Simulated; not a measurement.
# Y3Ga3Mg3, a composed functional: a self-consistent calculation at fixed positions

Program: an electronic-structure code (development build), plane waves with its own PAW datasets. The cell is strained, with displaced atoms. It was generated, and needn't be a real material.

## Input

Lengths are in Å, energies in eV and positions fractional. Keys for the starting density, mixing and convergence are left out.

```yaml
crystal:
  lattice:
    - [3.702356, 6.332459, -0.059545]
    - [-3.676917, 6.317771, -0.098551]
    - [0.023721, -0.055509, 4.432446]
  atoms:
    - { symbol: "Y", position: [0.545765, 0.466762, 0.507295] }
    - { symbol: "Y", position: [0.426305, 0.997553, 0.523795] }
    - { symbol: "Y", position: [0.999097, 0.571699, 0.511856] }
    - { symbol: Ga, position: [0.291003, 0.383226, 0.982117] }
    - { symbol: Ga, position: [0.632939, 0.66483, 0.019939] }
    - { symbol: Ga, position: [0.985232, 0.010451, 0.486123] }
    - { symbol: Mg, position: [0.237228, 0.779685, 0.015377] }
    - { symbol: Mg, position: [0.745367, 0.006148, 0.94039] }
    - { symbol: Mg, position: [0.00447, 0.239094, 0.947567] }
kpoints:
  mp_grid: { grid: [2, 2, 2], shift: [0, 0, 0] }
magnetization:
  spin_polarized: false
scf:
  occupations: { method: fermi_dirac }
hamiltonian:
  pseudopotentials: { kind: paw }
  xc: { exchange: pbesol, correlation: pbesol, exx: { coeff: 0.227 } }
basis:
  ecutwfc: 420
```

## Result

The hybrid ran on the mesh above. Its free energy and density were then corrected to a 3×3×4 mesh, by adding the change that a PBEsol run showed between the two meshes.

- Free energy: -28445.1320 eV per cell, -3160.5702 eV per atom (its zero depends on the PAW datasets)
- Valence electrons: 102
- k-points at the start of the run: 8
- Spin: not polarised

Electrons near each atom are the smooth valence density's integral over a sphere (radii in Å: Y 1.40, Ga 1.40, Mg 1.40). The spheres may overlap, only waves up to 11 Å⁻¹ are summed, and the values aren't ionic charges.

| Atom | Electrons |
|---|---|
| Y 1 | 8.81 |
| Y 2 | 8.79 |
| Y 3 | 8.79 |
| Ga 4 | 12.11 |
| Ga 5 | 12.17 |
| Ga 6 | 12.06 |
| Mg 7 | 9.10 |
| Mg 8 | 8.95 |
| Mg 9 | 9.02 |

Long-wave Fourier components of the smooth valence density, as its integral over the cell times exp(-iG·r), in electrons:

| h k l | d, Å | Re | Im |
|---|---|---|---|
| 1 0 0 | 6.385 | 2.59 | -3.25 |
| 0 1 0 | 6.362 | 0.30 | 3.21 |
| 1 1 0 | 6.324 | 5.19 | -2.40 |
| 0 0 1 | 4.431 | 12.3 | 5.85 |
| 1 -1 0 | 3.689 | 15.4 | 14.0 |
| 0 1 -1 | 3.674 | -12.9 | -1.01 |
| 1 1 -1 | 3.672 | -2.30 | 1.44 |
| 2 1 0 | 3.667 | 13.4 | 2.22 |
| 1 2 0 | 3.654 | 16.5 | 3.84 |
| 1 0 -1 | 3.646 | -5.20 | -4.31 |
| 1 0 1 | 3.635 | -7.24 | -1.52 |
| 0 1 1 | 3.599 | -2.89 | 3.00 |
| 1 1 1 | 3.587 | -6.96 | -3.79 |
| 2 0 0 | 3.193 | 6.41 | -3.62 |

This state isn't known to be the ground state.
